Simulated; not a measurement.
# Yb, PBE: a self-consistent calculation at fixed positions

Program: an electronic-structure code (development build), plane waves with its own PAW datasets. The system is an isolated atom, molecule or cluster in a periodic box.

## Input

Lengths are in Å, energies in eV and positions fractional. Keys for the starting density, mixing and convergence are left out.

```yaml
crystal:
  lattice:
    - [7.012165, 0.0, 0.0]
    - [0.0, 5.483965, 0.0]
    - [0.0, 0.0, 5.35977]
  atoms:
    - { symbol: Yb, position: [0.400844, 0.293971, 0.820895] }
kpoints:
  mp_grid: { grid: [1, 1, 1], shift: [0.0, 0.0, 0.0] }
magnetization:
  spin_polarized: false
scf:
  occupations: { method: fermi_dirac }
  lower_state_search: "off"
hamiltonian:
  pseudopotentials: { kind: paw }
  xc: pbe
basis:
  ecutwfc: 420
```

## Result

- Free energy: -13795.0183 eV per cell, -13795.0183 eV per atom (its zero depends on the PAW datasets)
- Energy extrapolated to zero smearing: -13795.0181 eV per cell
- Valence electrons: 24
- k-points at the start of the run: 1
- Spin: not polarised

Electrons near each atom are the smooth valence density's integral over a sphere (radii in Å: Yb 1.40). The spheres may overlap, only waves up to 11 Å⁻¹ are summed, and the values aren't ionic charges.

| Atom | Electrons |
|---|---|
| Yb 1 | 21.90 |

Long-wave Fourier components of the smooth valence density, as its integral over the cell times exp(-iG·r), in electrons:

| h k l | d, Å | Re | Im |
|---|---|---|---|
| 1 0 0 | 7.012 | -17.7 | -12.7 |
| 0 1 0 | 5.484 | -5.62 | -19.8 |
| 0 0 1 | 5.360 | 8.82 | 18.5 |
| 1 1 0 | 4.320 | -6.57 | 18.2 |
| 1 -1 0 | 4.320 | 15.1 | -12.0 |
| 1 0 1 | 4.258 | 3.40 | -18.9 |
| 1 0 -1 | 4.258 | -16.9 | 9.26 |
| 0 1 1 | 3.833 | 13.9 | -12.2 |
| 0 1 -1 | 3.833 | -18.2 | -3.11 |
| 2 0 0 | 3.506 | 5.74 | 17.1 |
| 1 1 1 | 3.363 | -17.4 | 1.73 |
| 1 1 -1 | 3.363 | 12.3 | 12.5 |
| 1 -1 1 | 3.363 | 15.8 | 7.68 |
| 1 -1 -1 | 3.363 | -3.93 | -17.1 |

This state isn't known to be the ground state.
